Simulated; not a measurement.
# O2NaCu, LDA: a self-consistent calculation at fixed positions

Program: an electronic-structure code (development build), plane waves with its own PAW datasets. The cell is strained, with displaced atoms. It was generated, and needn't be a real material.

## Input

Lengths are in Å, energies in eV and positions fractional. Keys for the starting density, mixing and convergence are left out.

```yaml
crystal:
  lattice:
    - [2.716453, -0.009092, 0.012196]
    - [1.340514, 5.188848, 0.014606]
    - [1.370974, -0.03262, 3.142986]
  atoms:
    - { symbol: O, position: [0.467131, 0.229564, 0.908475] }
    - { symbol: O, position: [0.579323, 0.771104, 0.090209] }
    - { symbol: Na, position: [0.020354, 0.499252, 0.493435] }
    - { symbol: Cu, position: [0.00121, 0.00676, 0.003684], spin: 1, spin_axis: [1.0, 0.0, 0.0] }
kpoints:
  mp_grid: { grid: [7, 4, 6], shift: [0.5, 0.0, 0.0] }
magnetization:
  noncollinear: true
  spin_orbit: false
  spin_spiral: { q: [-0.11, 0.3, -0.13] }
scf:
  occupations: { method: fermi_dirac }
hamiltonian:
  pseudopotentials: { kind: paw }
  xc: lda
basis:
  ecutwfc: 420
```

## Result

- Free energy: -9131.8081 eV per cell, -2282.9520 eV per atom (its zero depends on the PAW datasets)
- Energy extrapolated to zero smearing: -9131.8022 eV per cell
- Valence electrons: 40
- k-points at the start of the run: 86
- Spin: spinor wavefunctions, with every site's spin moment under 0.01 μB

Electrons near each atom are the smooth valence density's integral over a sphere (radii in Å: O 0.95, Na 1.40, Cu 1.40). The spheres may overlap, only waves up to 11 Å⁻¹ are summed, and the values aren't ionic charges.

| Atom | Electrons |
|---|---|
| O 1 | 5.65 |
| O 2 | 5.61 |
| Na 3 | 8.54 |
| Cu 4 | 19.94 |

Long-wave Fourier components of the smooth valence density, as its integral over the cell times exp(-iG·r), in electrons:

| h k l | d, Å | Re | Im |
|---|---|---|---|
| 0 1 0 | 5.193 | 10.5 | -0.76 |
| 0 0 1 | 3.137 | 15.5 | -0.58 |
| 0 1 -1 | 2.694 | 16.5 | -0.48 |
| 0 1 1 | 2.676 | 25.1 | -0.60 |
| 0 2 0 | 2.597 | 11.8 | -1.05 |
| 1 0 1 | 2.436 | 2.40 | 0.76 |
| 1 1 1 | 2.426 | 12.4 | -0.49 |
| 1 0 0 | 2.419 | 11.9 | 0.16 |
| 1 1 0 | 2.415 | 3.47 | 0.61 |
| 1 -1 1 | 2.036 | 21.3 | -0.98 |
| 1 -1 0 | 2.022 | 7.45 | 0.90 |
| 1 2 1 | 2.018 | 8.28 | -1.24 |
| 1 2 0 | 2.016 | 21.6 | -2.44 |
| 0 2 -1 | 2.007 | 0.35 | -0.48 |

This state isn't known to be the ground state.
